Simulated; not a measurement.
# CdH, r2SCAN: a self-consistent calculation at fixed positions

Program: an electronic-structure code (development build), plane waves with its own PAW datasets. The cell is a known structure type with other elements put in, at an estimated volume. It was generated, and needn't be a real material.

## Input

Lengths are in Å, energies in eV and positions fractional. Keys for the starting density, mixing and convergence are left out.

```yaml
crystal:
  lattice:
    - [0.0, 2.311228, 2.311228]
    - [2.311228, 0.0, 2.311228]
    - [2.311228, 2.311228, 0.0]
  atoms:
    - { symbol: Cd, position: [0.0, 0.0, 0.0] }
    - { symbol: H, position: [0.5, 0.5, 0.5] }
kpoints:
  mp_grid: { grid: [7, 7, 7], shift: [0.0, 0.0, 0.0] }
magnetization:
  spin_polarized: false
scf:
  occupations: { method: fermi_dirac }
  lower_state_search: "off"
hamiltonian:
  pseudopotentials: { kind: paw }
  xc: r2scan
basis:
  ecutwfc: 500
```

## Result

- Free energy: -8282.8470 eV per cell, -4141.4235 eV per atom (its zero depends on the PAW datasets)
- Energy extrapolated to zero smearing: -8282.8349 eV per cell
- Valence electrons: 21
- k-points at the start of the run: 20
- Spin: not polarised

Electrons near each atom are the smooth valence density's integral over a sphere (radii in Å: Cd 1.40, H 0.66). The spheres may overlap, only waves up to 11 Å⁻¹ are summed, and the values aren't ionic charges.

| Atom | Electrons |
|---|---|
| Cd 1 | 18.74 |
| H 2 | 0.57 |

Long-wave Fourier components of the smooth valence density, as its integral over the cell times exp(-iG·r), in electrons:

| h k l | d, Å | Re | Im |
|---|---|---|---|
| 0 0 1 | 2.669 | 11.8 | 0.00 |
| 0 1 0 | 2.669 | 11.8 | 0.00 |
| 1 0 0 | 2.669 | 11.8 | 0.00 |
| 1 1 1 | 2.669 | 11.8 | 0.00 |
| 0 1 1 | 2.311 | 11.4 | 0.00 |
| 1 0 1 | 2.311 | 11.4 | 0.00 |
| 1 1 0 | 2.311 | 11.4 | 0.00 |
| 0 1 -1 | 1.634 | 7.15 | 0.00 |
| 1 0 -1 | 1.634 | 7.15 | 0.00 |
| 1 1 2 | 1.634 | 7.15 | 0.00 |
| 1 2 1 | 1.634 | 7.15 | 0.00 |
| 1 -1 0 | 1.634 | 7.15 | 0.00 |
| 2 1 1 | 1.634 | 7.15 | 0.00 |
| 0 1 2 | 1.394 | 4.85 | 0.00 |

This state isn't known to be the ground state.
